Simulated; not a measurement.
# Nb4Tm3Ga, PBE: a self-consistent calculation at fixed positions

Program: an electronic-structure code (development build), plane waves with its own PAW datasets. The system is an isolated atom, molecule or cluster in a periodic box.

## Input

Lengths are in Å, energies in eV and positions fractional. Keys for the starting density, mixing and convergence are left out.

```yaml
crystal:
  lattice:
    - [12.827474, 0.0, 0.0]
    - [0.0, 16.07496, 0.0]
    - [0.0, 0.0, 13.088675]
  atoms:
    - { symbol: Nb, position: [0.533472915, 0.553152443, 0.473834601] }
    - { symbol: Nb, position: [0.648521041, 0.402429095, 0.438164749] }
    - { symbol: Nb, position: [0.475799842, 0.45184317, 0.327854175] }
    - { symbol: Tm, position: [0.602911059, 0.733052104, 0.456825103] }
    - { symbol: Tm, position: [0.408920318, 0.603303515, 0.660498262] }
    - { symbol: Nb, position: [0.334530133, 0.432229643, 0.672145825] }
    - { symbol: Tm, position: [0.665469867, 0.266947896, 0.579922514] }
    - { symbol: Ga, position: [0.623168586, 0.613476626, 0.634619029] }
kpoints:
  mp_grid: { grid: [1, 1, 1], shift: [0.0, 0.0, 0.0] }
magnetization:
  spin_polarized: false
scf:
  occupations: { method: fermi_dirac }
  lower_state_search: "off"
hamiltonian:
  pseudopotentials: { kind: paw }
  xc: pbe
basis:
  ecutwfc: 420
```

## Result

- Free energy: -60703.2022 eV per cell, -7587.9003 eV per atom (its zero depends on the PAW datasets)
- Energy extrapolated to zero smearing: -60702.3636 eV per cell
- Valence electrons: 134
- k-points at the start of the run: 1
- Spin: not polarised

Electrons near each atom are the smooth valence density's integral over a sphere (radii in Å: Nb 1.40, Tm 1.40, Ga 1.40). The spheres may overlap, only waves up to 11 Å⁻¹ are summed, and the values aren't ionic charges.

| Atom | Electrons |
|---|---|
| Nb 1 | 11.32 |
| Nb 2 | 11.18 |
| Nb 3 | 11.17 |
| Tm 4 | 20.83 |
| Tm 5 | 20.92 |
| Nb 6 | 10.97 |
| Tm 7 | 20.84 |
| Ga 8 | 11.89 |

Long-wave Fourier components of the smooth valence density, as its integral over the cell times exp(-iG·r), in electrons:

| h k l | d, Å | Re | Im |
|---|---|---|---|
| 0 1 0 | 16.075 | -78.6 | 9.86 |
| 0 0 1 | 13.089 | -97.2 | 26.4 |
| 1 0 0 | 12.828 | -95.4 | 29.5 |
| 0 1 1 | 10.150 | 49.6 | -24.1 |
| 0 1 -1 | 10.150 | 53.2 | 8.53 |
| 1 1 0 | 10.027 | 65.9 | -16.7 |
| 1 -1 0 | 10.027 | 52.0 | 17.1 |
| 1 0 1 | 9.161 | 78.2 | -47.1 |
| 1 0 -1 | 9.161 | 59.4 | -21.0 |
| 0 2 0 | 8.037 | -3.39 | -13.8 |
| 1 1 1 | 7.960 | -51.1 | 37.3 |
| 1 1 -1 | 7.960 | -37.7 | 3.46 |
| 1 -1 1 | 7.960 | -50.8 | -7.37 |
| 1 -1 -1 | 7.960 | -15.2 | -6.54 |

This state isn't known to be the ground state.
